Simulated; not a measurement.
# Si7GeHo4, PBE: a self-consistent calculation at fixed positions

Program: an electronic-structure code (development build), plane waves with its own PAW datasets. The cell is a crystal's, with a point defect. It was generated, and needn't be a real material.

## Input

Lengths are in Å, energies in eV and positions fractional. Keys for the starting density, mixing and convergence are left out.

```yaml
crystal:
  lattice:
    - [5.679684, 3.347918, -0.040081]
    - [-3.717224, 6.575922, -0.045393]
    - [-0.009355, -0.033608, 4.151109]
  atoms:
    - { symbol: Si, position: [0.14192, 0.24174, 0.549117] }
    - { symbol: Si, position: [0.161377, 0.735603, 0.472753] }
    - { symbol: Si, position: [0.674452, 0.002243, 0.480998] }
    - { symbol: Si, position: [0.724515, 0.491546, 0.479654] }
    - { symbol: Ge, position: [0.356227, 0.501493, 0.535712] }
    - { symbol: Si, position: [0.362269, 0.97147, 0.492627] }
    - { symbol: Si, position: [0.841709, 0.269959, 0.501052] }
    - { symbol: Si, position: [0.872061, 0.745318, 0.485682] }
    - { symbol: Ho, position: [0.007188, 0.023751, 0.012767] }
    - { symbol: Ho, position: [0.018083, 0.4866, 0.992133] }
    - { symbol: Ho, position: [0.518288, 0.788925, 0.023245] }
    - { symbol: Ho, position: [0.49919, 0.24532, 0.043441] }
kpoints:
  mp_grid: { grid: [3, 3, 4], shift: [0.0, 0.5, 0.5] }
magnetization:
  spin_polarized: false
scf:
  occupations: { method: fermi_dirac }
  lower_state_search: "off"
hamiltonian:
  pseudopotentials: { kind: paw }
  xc: pbe
basis:
  ecutwfc: 420
```

## Result

- Free energy: -54014.0239 eV per cell, -4501.1687 eV per atom (its zero depends on the PAW datasets)
- Energy extrapolated to zero smearing: -54012.8579 eV per cell
- Valence electrons: 126
- k-points at the start of the run: 18
- Spin: not polarised

Electrons near each atom are the smooth valence density's integral over a sphere (radii in Å: Si 1.40, Ge 1.40, Ho 1.40). The spheres may overlap, only waves up to 11 Å⁻¹ are summed, and the values aren't ionic charges.

| Atom | Electrons |
|---|---|
| Si 1 | 3.97 |
| Si 2 | 4.23 |
| Si 3 | 4.02 |
| Si 4 | 4.22 |
| Ge 5 | 13.41 |
| Si 6 | 4.00 |
| Si 7 | 4.53 |
| Si 8 | 4.19 |
| Ho 9 | 19.13 |
| Ho 10 | 19.22 |
| Ho 11 | 19.19 |
| Ho 12 | 19.09 |

Long-wave Fourier components of the smooth valence density, as its integral over the cell times exp(-iG·r), in electrons:

| h k l | d, Å | Re | Im |
|---|---|---|---|
| 0 1 0 | 7.552 | -5.31 | -4.59 |
| 1 0 0 | 6.591 | -4.35 | -7.69 |
| 1 1 0 | 5.011 | -1.35 | 4.99 |
| 1 -1 0 | 4.922 | 1.14 | 12.3 |
| 0 0 1 | 4.151 | 38.9 | -5.33 |
| 0 2 0 | 3.776 | 10.0 | 4.95 |
| 0 1 -1 | 3.656 | 14.2 | 1.12 |
| 0 1 1 | 3.620 | 11.9 | -8.98 |
| 1 0 -1 | 3.531 | 2.47 | 0.88 |
| 1 0 1 | 3.494 | 7.85 | 10.1 |
| 1 2 0 | 3.302 | 42.3 | -18.0 |
| 2 0 0 | 3.296 | 50.7 | 2.14 |
| 1 -2 0 | 3.251 | 44.4 | -1.80 |
| 1 1 -1 | 3.223 | -11.4 | -8.28 |

This state isn't known to be the ground state.
